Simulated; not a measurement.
# Au4Pb2Sb4, a composed functional: a self-consistent calculation at fixed positions

Program: an electronic-structure code (development build), plane waves with its own PAW datasets. The cell is a known structure type with other elements put in, then strained and with its atoms displaced. It was generated, and needn't be a real material.

## Input

Lengths are in Å, energies in eV and positions fractional. Keys for the starting density, mixing and convergence are left out.

```yaml
crystal:
  lattice:
    - [3.454037, -0.020206, -0.016624]
    - [1.762517, -6.009938, -0.084825]
    - [0.057626, -0.150965, -11.951341]
  atoms:
    - { symbol: Au, position: [0.241475, 0.582165, 0.736752] }
    - { symbol: Au, position: [0.803104, 0.461337, 0.256952] }
    - { symbol: Au, position: [0.982482, 0.996627, 0.998611] }
    - { symbol: Au, position: [0.017778, 0.019672, 0.493087] }
    - { symbol: Pb, position: [0.498072, 0.062758, 0.762217] }
    - { symbol: Pb, position: [0.533609, 0.972453, 0.264847] }
    - { symbol: Sb, position: [0.217256, 0.593241, 0.953545] }
    - { symbol: Sb, position: [0.807713, 0.410696, 0.445434] }
    - { symbol: Sb, position: [0.801111, 0.397634, 0.045791] }
    - { symbol: Sb, position: [0.164249, 0.590898, 0.536442] }
kpoints:
  mp_grid: { grid: [5, 3, 2], shift: [0.0, 0.5, 0.0] }
magnetization:
  spin_polarized: false
scf:
  occupations: { method: methfessel_paxton, width: 0.1232 }
  lower_state_search: "off"
hamiltonian:
  pseudopotentials: { kind: paw }
  xc: { exchange: { rpw86: 0.23, slater: 0.77 }, correlation: lda }
basis:
  ecutwfc: 420
```

## Result

- Free energy: -100878.4955 eV per cell, -10087.8495 eV per atom (its zero depends on the PAW datasets)
- Energy extrapolated to zero smearing: -100878.4943 eV per cell
- Valence electrons: 164
- k-points at the start of the run: 16
- Spin: not polarised

Electrons near each atom are the smooth valence density's integral over a sphere (radii in Å: Au 1.40, Pb 1.40, Sb 1.40). The spheres may overlap, only waves up to 11 Å⁻¹ are summed, and the values aren't ionic charges.

| Atom | Electrons |
|---|---|
| Au 1 | 17.98 |
| Au 2 | 18.13 |
| Au 3 | 17.98 |
| Au 4 | 17.98 |
| Pb 5 | 11.89 |
| Pb 6 | 11.90 |
| Sb 7 | 13.85 |
| Sb 8 | 14.23 |
| Sb 9 | 13.87 |
| Sb 10 | 13.97 |

Long-wave Fourier components of the smooth valence density, as its integral over the cell times exp(-iG·r), in electrons:

| h k l | d, Å | Re | Im |
|---|---|---|---|
| 0 0 1 | 11.948 | -2.52 | -2.17 |
| 0 1 0 | 5.998 | -17.8 | -0.42 |
| 0 0 2 | 5.974 | 20.1 | 6.87 |
| 0 1 1 | 5.416 | -11.1 | 1.91 |
| 0 1 -1 | 5.307 | 15.8 | -0.96 |
| 0 1 2 | 4.287 | 8.07 | 0.79 |
| 0 1 -2 | 4.180 | 5.41 | -6.18 |
| 0 0 3 | 3.983 | 6.04 | -3.61 |
| 0 1 3 | 3.357 | -15.1 | 1.49 |
| 1 1 0 | 3.329 | 22.7 | 0.77 |
| 1 0 0 | 3.309 | 27.3 | 1.36 |
| 0 1 -3 | 3.280 | 8.19 | 3.23 |
| 1 1 1 | 3.220 | -32.4 | 10.1 |
| 1 1 -1 | 3.194 | 40.4 | -2.67 |

This state isn't known to be the ground state.
